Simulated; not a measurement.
# Lu2Si2O7, a composed functional: a self-consistent calculation at fixed positions

Program: an electronic-structure code (development build), plane waves with its own PAW datasets. The cell is a known structure type with other elements put in, at an estimated volume. It was generated, and needn't be a real material.

## Input

Lengths are in Å, energies in eV and positions fractional. Keys for the starting density, mixing and convergence are left out.

```yaml
crystal:
  lattice:
    - [3.415175, 4.455996, 0.0]
    - [3.415175, -4.455996, 0.0]
    - [0.991556, 0.0, -4.617335]
  atoms:
    - { symbol: Lu, position: [0.30687, 0.69313, 0.0] }
    - { symbol: Lu, position: [0.69313, 0.30687, 0.0] }
    - { symbol: Si, position: [0.2189, 0.2189, 0.5875] }
    - { symbol: Si, position: [0.7811, 0.7811, 0.4125] }
    - { symbol: O, position: [0.0, 0.0, 0.5] }
    - { symbol: O, position: [0.3831, 0.3831, 0.2849] }
    - { symbol: O, position: [0.6169, 0.6169, 0.7151] }
    - { symbol: O, position: [0.3865, 0.0857, 0.7803] }
    - { symbol: O, position: [0.9143, 0.6135, 0.2197] }
    - { symbol: O, position: [0.6135, 0.9143, 0.2197] }
    - { symbol: O, position: [0.0857, 0.3865, 0.7803] }
kpoints:
  mp_grid: { grid: [4, 4, 4], shift: [0.0, 0.0, 0.5] }
magnetization:
  spin_polarized: false
scf:
  occupations: { method: gaussian, width: 0.0147 }
  lower_state_search: "off"
hamiltonian:
  pseudopotentials: { kind: paw }
  xc: { exchange: r2scan, correlation: pbesol }
basis:
  ecutwfc: 500
```

## Result

- Free energy: -34803.9187 eV per cell, -3163.9926 eV per atom (its zero depends on the PAW datasets)
- Energy extrapolated to zero smearing: -34803.9187 eV per cell
- Valence electrons: 100
- k-points at the start of the run: 20
- Spin: not polarised

Electrons near each atom are the smooth valence density's integral over a sphere (radii in Å: Lu 1.40, Si 1.40, O 0.95). The spheres may overlap, only waves up to 11 Å⁻¹ are summed, and the values aren't ionic charges.

| Atom | Electrons |
|---|---|
| Lu 1 | 22.97 |
| Lu 2 | 22.97 |
| Si 3 | 7.13 |
| Si 4 | 7.13 |
| O 5 | 6.02 |
| O 6 | 5.94 |
| O 7 | 5.94 |
| O 8 | 5.91 |
| O 9 | 5.91 |
| O 10 | 5.91 |
| O 11 | 5.91 |

Long-wave Fourier components of the smooth valence density, as its integral over the cell times exp(-iG·r), in electrons:

| h k l | d, Å | Re | Im |
|---|---|---|---|
| 0 1 0 | 5.344 | -15.8 | 0.00 |
| 1 0 0 | 5.344 | -15.8 | 0.00 |
| 0 0 1 | 4.617 | 34.2 | 0.00 |
| 1 -1 0 | 4.456 | -17.4 | 0.00 |
| 0 1 1 | 3.826 | -10.6 | 0.00 |
| 1 0 1 | 3.826 | -10.6 | 0.00 |
| 1 1 0 | 3.339 | 20.7 | 0.00 |
| 0 1 -1 | 3.235 | -21.7 | 0.00 |
| 1 0 -1 | 3.235 | -21.7 | 0.00 |
| 1 -1 1 | 3.206 | -36.6 | 0.00 |
| 1 -1 -1 | 3.206 | -36.6 | 0.00 |
| 1 1 1 | 3.024 | 40.2 | 0.00 |
| 1 -2 0 | 2.714 | 25.2 | 0.00 |
| 2 -1 0 | 2.714 | 25.2 | 0.00 |

This state isn't known to be the ground state.
